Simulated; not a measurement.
# Hg2Fe2Pt6Al, PBE +U: a self-consistent calculation at fixed positions

Program: an electronic-structure code (development build), plane waves with its own PAW datasets. The cell is a crystal's, with a point defect. It was generated, and needn't be a real material.

## Input

Lengths are in Å, energies in eV and positions fractional. Keys for the starting density, mixing and convergence are left out.

```yaml
crystal:
  lattice:
    - [6.02126, -0.001745, 0.052175]
    - [-3.012141, 5.511445, 0.063858]
    - [-2.967895, 1.923806, 5.200904]
  atoms:
    - { symbol: Hg, position: [0.991431, 0.999435, 0.022177] }
    - { symbol: Hg, position: [0.492874, 0.488471, 0.510712] }
    - { symbol: Fe, position: [0.185192, 0.788152, 0.607781] }
    - { symbol: Fe, position: [0.690937, 0.305098, 0.129356] }
    - { symbol: Pt, position: [0.392623, 0.020623, 0.90803] }
    - { symbol: Pt, position: [0.952034, 0.460207, 0.855957] }
    - { symbol: Pt, position: [0.539233, 0.627041, 0.85276] }
    - { symbol: Pt, position: [0.423015, 0.043201, 0.351025] }
    - { symbol: Pt, position: [0.011834, 0.545799, 0.350491] }
    - { symbol: Pt, position: [0.890771, 0.974733, 0.366112] }
    - { symbol: Al, position: [0.350114, 0.569485, 0.095699] }
kpoints:
  mp_grid: { grid: [4, 4, 4], shift: [0.0, 0.0, 0.5] }
magnetization:
  spin_polarized: false
scf:
  occupations: { method: fermi_dirac }
  lower_state_search: "off"
hamiltonian:
  pseudopotentials: { kind: paw }
  xc: pbe
  hubbard:
    projectors: all-electron-ortho-atomic
    sites: [{ species: Fe, l: d, u_eff: 4.52 }]
basis:
  ecutwfc: 420
```

## Result

- Free energy: -112242.3623 eV per cell, -10203.8511 eV per atom (its zero depends on the PAW datasets)
- Energy extrapolated to zero smearing: -112242.2416 eV per cell
- Valence electrons: 183
- k-points at the start of the run: 32
- Spin: not polarised

Electrons near each atom are the smooth valence density's integral over a sphere (radii in Å: Hg 1.40, Fe 1.40, Pt 1.40, Al 1.40). The spheres may overlap, only waves up to 11 Å⁻¹ are summed, and the values aren't ionic charges.

| Atom | Electrons |
|---|---|
| Hg 1 | 19.06 |
| Hg 2 | 18.99 |
| Fe 3 | 17.63 |
| Fe 4 | 17.45 |
| Pt 5 | 17.16 |
| Pt 6 | 17.48 |
| Pt 7 | 17.53 |
| Pt 8 | 17.51 |
| Pt 9 | 17.22 |
| Pt 10 | 17.30 |
| Al 11 | 3.84 |

Eigenvalues of the Hubbard occupation matrices (for one spin):

- Fe 3 3d: 0.38 0.45 0.83 0.88 0.95
- Fe 4 3d: 0.29 0.54 0.82 0.88 0.94

Long-wave Fourier components of the smooth valence density, as its integral over the cell times exp(-iG·r), in electrons:

| h k l | d, Å | Re | Im |
|---|---|---|---|
| 0 0 1 | 5.194 | 3.23 | -7.01 |
| 0 1 0 | 5.141 | 1.78 | 7.71 |
| 1 0 0 | 5.049 | 0.85 | -0.95 |
| 1 -1 -1 | 5.007 | 3.09 | -1.84 |
| 0 1 1 | 4.569 | -6.88 | -35.3 |
| 1 -1 0 | 4.372 | -12.8 | -24.2 |
| 1 0 -1 | 4.311 | -9.94 | 26.1 |
| 1 0 1 | 3.182 | 19.1 | 4.25 |
| 1 -1 -2 | 3.137 | 32.9 | 1.94 |
| 1 -2 -1 | 3.136 | 24.1 | -2.70 |
| 1 1 0 | 3.134 | 21.9 | -6.61 |
| 0 1 -1 | 3.132 | 27.5 | 0.22 |
| 2 -1 -1 | 3.010 | 22.9 | 15.1 |
| 0 1 2 | 2.752 | 2.39 | 2.46 |

This state isn't known to be the ground state.
